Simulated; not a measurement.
# Pt4Cr2Ca4, PBE: a self-consistent calculation at fixed positions

Program: an electronic-structure code (development build), plane waves with its own PAW datasets. The cell is a known structure type with other elements put in, at an estimated volume. It was generated, and needn't be a real material.

## Input

Lengths are in Å, energies in eV and positions fractional. Keys for the starting density, mixing and convergence are left out.

```yaml
crystal:
  lattice:
    - [4.802556, 2.812317, 0.0]
    - [4.802556, -2.812317, 0.0]
    - [1.560341, 0.0, -7.411406]
  atoms:
    - { symbol: Pt, position: [0.26294, 0.99504, 0.99585] }
    - { symbol: Pt, position: [0.00496, 0.73706, 0.50415] }
    - { symbol: Pt, position: [0.73706, 0.00496, 0.00415] }
    - { symbol: Pt, position: [0.99504, 0.26294, 0.49585] }
    - { symbol: Cr, position: [0.1086, 0.8914, 0.75] }
    - { symbol: Cr, position: [0.8914, 0.1086, 0.25] }
    - { symbol: Ca, position: [0.48166, 0.21886, 0.64868] }
    - { symbol: Ca, position: [0.78114, 0.51834, 0.85132] }
    - { symbol: Ca, position: [0.51834, 0.78114, 0.35132] }
    - { symbol: Ca, position: [0.21886, 0.48166, 0.14868] }
kpoints:
  mp_grid: { grid: [4, 4, 3], shift: [0.0, 0.0, 0.0] }
magnetization:
  spin_polarized: false
scf:
  occupations: { method: gaussian, width: 0.1686 }
  lower_state_search: "off"
hamiltonian:
  pseudopotentials: { kind: paw }
  xc: pbe
basis:
  ecutwfc: 420
```

## Result

- Free energy: -64118.8695 eV per cell, -6411.8870 eV per atom (its zero depends on the PAW datasets)
- Energy extrapolated to zero smearing: -64118.7932 eV per cell
- Valence electrons: 140
- k-points at the start of the run: 17
- Spin: not polarised

Electrons near each atom are the smooth valence density's integral over a sphere (radii in Å: Pt 1.40, Cr 1.40, Ca 1.40). The spheres may overlap, only waves up to 11 Å⁻¹ are summed, and the values aren't ionic charges.

| Atom | Electrons |
|---|---|
| Pt 1 | 17.14 |
| Pt 2 | 17.14 |
| Pt 3 | 17.14 |
| Pt 4 | 17.14 |
| Cr 5 | 13.60 |
| Cr 6 | 13.60 |
| Ca 7 | 8.57 |
| Ca 8 | 8.57 |
| Ca 9 | 8.57 |
| Ca 10 | 8.57 |

Long-wave Fourier components of the smooth valence density, as its integral over the cell times exp(-iG·r), in electrons:

| h k l | d, Å | Re | Im |
|---|---|---|---|
| 0 1 0 | 4.826 | 33.1 | 0.00 |
| 1 0 0 | 4.826 | 33.1 | 0.00 |
| 1 1 0 | 4.699 | 11.2 | 0.00 |
| 0 1 1 | 4.255 | 15.0 | 0.00 |
| 1 0 1 | 4.255 | -15.0 | 0.00 |
| 0 1 -1 | 3.862 | 23.8 | 0.00 |
| 1 0 -1 | 3.862 | -23.8 | 0.00 |
| 0 0 2 | 3.706 | 22.2 | 0.00 |
| 1 1 2 | 3.254 | 4.50 | 0.00 |
| 0 1 2 | 3.102 | -2.68 | 0.00 |
| 1 0 2 | 3.102 | -2.68 | 0.00 |
| 1 -1 0 | 2.812 | -2.53 | 0.00 |
| 0 1 -2 | 2.800 | 17.2 | 0.00 |
| 1 0 -2 | 2.800 | 17.2 | 0.00 |

This state isn't known to be the ground state.
